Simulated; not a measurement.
# Hg3Ge2Ir8K2, PBE: a self-consistent calculation at fixed positions

Program: an electronic-structure code (development build), plane waves with its own PAW datasets. The cell is a known structure type with other elements put in, at an estimated volume. It was generated, and needn't be a real material.

## Input

Lengths are in Å, energies in eV and positions fractional. Keys for the starting density, mixing and convergence are left out.

```yaml
crystal:
  lattice:
    - [4.584465, 3.99485, 0.0]
    - [4.584465, -3.99485, 0.0]
    - [0.746574, 0.0, -9.20464]
  atoms:
    - { symbol: Hg, position: [0.63938, 0.36062, 0.5] }
    - { symbol: Hg, position: [0.15704, 0.84296, 0.5] }
    - { symbol: Hg, position: [0.47977, 0.52023, 0.0] }
    - { symbol: Ge, position: [0.10308, 0.42846, 0.27003] }
    - { symbol: Ge, position: [0.57154, 0.89692, 0.72997] }
    - { symbol: Ir, position: [0.226, 0.2706, 0.4598] }
    - { symbol: Ir, position: [0.7294, 0.774, 0.5402] }
    - { symbol: Ir, position: [0.248, 0.2766, 0.0777] }
    - { symbol: Ir, position: [0.7234, 0.752, 0.9223] }
    - { symbol: Ir, position: [0.7606, 0.3964, 0.2591] }
    - { symbol: Ir, position: [0.6036, 0.2394, 0.7409] }
    - { symbol: Ir, position: [0.1622, 0.7646, 0.2555] }
    - { symbol: Ir, position: [0.2354, 0.8378, 0.7445] }
    - { symbol: K, position: [0.6326, 0.936, 0.2286] }
    - { symbol: K, position: [0.064, 0.3674, 0.7714] }
kpoints:
  mp_grid: { grid: [3, 3, 2], shift: [0.5, 0.5, 0.5] }
magnetization:
  spin_polarized: false
scf:
  occupations: { method: fermi_dirac }
  lower_state_search: "off"
hamiltonian:
  pseudopotentials: { kind: paw }
  xc: pbe
basis:
  ecutwfc: 420
```

## Result

- Free energy: -148558.5914 eV per cell, -9903.9061 eV per atom (its zero depends on the PAW datasets)
- Energy extrapolated to zero smearing: -148558.2100 eV per cell
- Valence electrons: 242
- k-points at the start of the run: 6
- Spin: not polarised

Electrons near each atom are the smooth valence density's integral over a sphere (radii in Å: Hg 1.40, Ge 1.40, Ir 1.40, K 1.40). The spheres may overlap, only waves up to 11 Å⁻¹ are summed, and the values aren't ionic charges.

| Atom | Electrons |
|---|---|
| Hg 1 | 19.14 |
| Hg 2 | 19.09 |
| Hg 3 | 19.24 |
| Ge 4 | 15.18 |
| Ge 5 | 15.18 |
| Ir 6 | 16.05 |
| Ir 7 | 16.05 |
| Ir 8 | 16.24 |
| Ir 9 | 16.24 |
| Ir 10 | 16.18 |
| Ir 11 | 16.18 |
| Ir 12 | 16.14 |
| Ir 13 | 16.14 |
| K 14 | 7.95 |
| K 15 | 7.95 |

Long-wave Fourier components of the smooth valence density, as its integral over the cell times exp(-iG·r), in electrons:

| h k l | d, Å | Re | Im |
|---|---|---|---|
| 0 0 1 | 9.205 | -25.7 | 0.00 |
| 0 1 0 | 6.015 | -22.0 | 6.64 |
| 1 0 0 | 6.015 | -22.0 | -6.64 |
| 0 1 1 | 5.163 | -33.7 | 30.5 |
| 1 0 1 | 5.163 | -33.7 | -30.5 |
| 1 0 -1 | 4.917 | 0.40 | 28.1 |
| 0 1 -1 | 4.917 | 0.40 | -28.1 |
| 0 0 2 | 4.602 | -2.50 | 0.00 |
| 1 1 0 | 4.569 | -1.58 | 0.00 |
| 1 1 1 | 4.231 | -11.9 | 0.00 |
| 1 -1 0 | 3.995 | 3.75 | -15.4 |
| 1 1 -1 | 3.967 | -14.7 | 0.00 |
| 0 1 2 | 3.753 | -19.8 | -8.41 |
| 1 0 2 | 3.753 | -19.8 | 8.41 |

This state isn't known to be the ground state.
